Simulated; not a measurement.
# MnSbBa2O6, r2SCAN: a self-consistent calculation at fixed positions

Program: an electronic-structure code (development build), plane waves with its own PAW datasets. The cell is a known structure type with other elements put in, at an estimated volume. It was generated, and needn't be a real material.

## Input

Lengths are in Å, energies in eV and positions fractional. Keys for the starting density, mixing and convergence are left out.

```yaml
crystal:
  lattice:
    - [0.0, 3.9907551, 3.9907551]
    - [3.9907551, 0.0, 3.9907551]
    - [3.9907551, 3.9907551, 0.0]
  atoms:
    - { symbol: Mn, position: [0.0, 0.0, 0.0], spin: 4.0 }
    - { symbol: Sb, position: [0.5, 0.5, 0.5] }
    - { symbol: Ba, position: [0.25, 0.25, 0.25] }
    - { symbol: Ba, position: [0.75, 0.75, 0.75] }
    - { symbol: O, position: [0.748073353, 0.251926647, 0.251926647] }
    - { symbol: O, position: [0.251926647, 0.748073353, 0.748073353] }
    - { symbol: O, position: [0.251926647, 0.748073353, 0.251926647] }
    - { symbol: O, position: [0.748073353, 0.251926647, 0.748073353] }
    - { symbol: O, position: [0.251926647, 0.251926647, 0.748073353] }
    - { symbol: O, position: [0.748073353, 0.748073353, 0.251926647] }
kpoints:
  mp_grid: { grid: [4, 4, 4], shift: [0.0, 0.0, 0.0] }
magnetization:
  spin_polarized: true
scf:
  occupations: { method: fermi_dirac }
hamiltonian:
  pseudopotentials: { kind: paw }
  xc: r2scan
basis:
  ecutwfc: 500
```

## Result

- Free energy: -25752.2313 eV per cell, -2575.2231 eV per atom (its zero depends on the PAW datasets)
- Energy extrapolated to zero smearing: -25752.2099 eV per cell
- Valence electrons: 86
- k-points at the start of the run: 8
- Spin: collinear
- Total spin moment of the cell: about 4.0 μB

Electrons near each atom are the smooth valence density's integral over a sphere (radii in Å: Mn 1.40, Sb 1.40, Ba 1.40, O 0.95). The spheres may overlap, only waves up to 11 Å⁻¹ are summed, and the values aren't ionic charges. The spin moments are the program's own, from other spheres that don't overlap.

| Atom | Electrons | Spin moment, μB |
|---|---|---|
| Mn 1 | 14.80 | 3.38 |
| Sb 2 | 14.01 | 0.03 |
| Ba 3 | 7.45 | 0.00 |
| Ba 4 | 7.45 | 0.00 |
| O 5 | 5.79 | 0.02 |
| O 6 | 5.79 | 0.02 |
| O 7 | 5.79 | 0.02 |
| O 8 | 5.79 | 0.02 |
| O 9 | 5.79 | 0.02 |
| O 10 | 5.79 | 0.02 |

Long-wave Fourier components of the smooth valence density, as the integral over the cell of the density times exp(-iG·r), in electrons:

| h k l | d, Å | Re | Im |
|---|---|---|---|
| 0 0 1 | 4.608 | 0.64 | 0.00 |
| 0 1 0 | 4.608 | 0.64 | 0.00 |
| 1 0 0 | 4.608 | 0.64 | 0.00 |
| 1 1 1 | 4.608 | 0.64 | 0.00 |
| 0 1 1 | 3.991 | 22.1 | 0.00 |
| 1 0 1 | 3.991 | 22.1 | 0.00 |
| 1 1 0 | 3.991 | 22.1 | 0.00 |
| 0 1 -1 | 2.822 | 15.4 | 0.00 |
| 1 0 -1 | 2.822 | 15.4 | 0.00 |
| 1 1 2 | 2.822 | 15.4 | 0.00 |
| 1 2 1 | 2.822 | 15.4 | 0.00 |
| 1 -1 0 | 2.822 | 15.4 | 0.00 |
| 2 1 1 | 2.822 | 15.4 | 0.00 |
| 0 1 2 | 2.406 | 1.69 | 0.00 |

This state isn't known to be the ground state.
